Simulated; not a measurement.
# Mn2Sb2S4Br2, PBE: a self-consistent calculation at fixed positions

Program: an electronic-structure code (development build), plane waves with its own PAW datasets. The cell is strained, with displaced atoms. It was generated, and needn't be a real material.

## Input

Lengths are in Å, energies in eV and positions fractional. Keys for the starting density, mixing and convergence are left out.

```yaml
crystal:
  lattice:
    - [-0.020811, 3.834841, -0.015562]
    - [6.386543, -1.951654, -0.030871]
    - [0.226857, 0.037826, -9.453793]
  atoms:
    - { symbol: Mn, position: [0.027949, 0.996632, 0.51635] }
    - { symbol: Sb, position: [0.29386, 0.58783, 0.791054] }
    - { symbol: Sb, position: [0.720244, 0.411472, 0.192173] }
    - { symbol: S, position: [0.897209, 0.830573, 0.768557] }
    - { symbol: S, position: [0.07112, 0.145993, 0.243837] }
    - { symbol: Br, position: [0.384486, 0.735594, 0.413122] }
    - { symbol: Br, position: [0.658151, 0.258621, 0.565174] }
    - { symbol: S, position: [0.384156, 0.720249, 0.06772] }
    - { symbol: S, position: [0.641672, 0.274458, 0.962649] }
    - { symbol: Mn, position: [0.002427, 0.995027, 0.999679] }
kpoints:
  mp_grid: { grid: [5, 3, 2], shift: [0.0, 0.5, 0.0] }
magnetization:
  spin_polarized: false
scf:
  occupations: { method: fermi_dirac }
  lower_state_search: "off"
hamiltonian:
  pseudopotentials: { kind: paw }
  xc: pbe
basis:
  ecutwfc: 420
```

## Result

- Free energy: -29941.2342 eV per cell, -2994.1234 eV per atom (its zero depends on the PAW datasets)
- Energy extrapolated to zero smearing: -29940.9900 eV per cell
- Valence electrons: 98
- k-points at the start of the run: 16
- Spin: not polarised

Electrons near each atom are the smooth valence density's integral over a sphere (radii in Å: Mn 1.40, Sb 1.40, S 1.32, Br 1.40). The spheres may overlap, only waves up to 11 Å⁻¹ are summed, and the values aren't ionic charges.

| Atom | Electrons |
|---|---|
| Mn 1 | 14.04 |
| Sb 2 | 12.95 |
| Sb 3 | 13.02 |
| S 4 | 5.41 |
| S 5 | 5.28 |
| Br 6 | 6.02 |
| Br 7 | 6.05 |
| S 8 | 5.17 |
| S 9 | 5.32 |
| Mn 10 | 14.13 |

Long-wave Fourier components of the smooth valence density, as its integral over the cell times exp(-iG·r), in electrons:

| h k l | d, Å | Re | Im |
|---|---|---|---|
| 0 0 1 | 9.452 | 8.50 | 0.10 |
| 0 1 0 | 6.373 | 8.19 | 1.00 |
| 0 1 1 | 5.359 | -18.7 | 0.58 |
| 0 1 -1 | 5.212 | 5.33 | -0.91 |
| 0 0 2 | 4.726 | 10.2 | -4.36 |
| 0 1 2 | 3.852 | 22.9 | -2.51 |
| 0 1 -2 | 3.743 | 41.4 | -1.30 |
| 1 -1 0 | 3.683 | 13.1 | -1.09 |
| 1 0 0 | 3.661 | 14.4 | -0.33 |
| 1 0 1 | 3.433 | 10.3 | 3.80 |
| 1 -1 -1 | 3.433 | 10.3 | -1.66 |
| 1 -1 1 | 3.431 | -10.9 | 2.44 |
| 1 0 -1 | 3.395 | -11.8 | 1.65 |
| 0 2 0 | 3.187 | 15.7 | 0.39 |

This state isn't known to be the ground state.
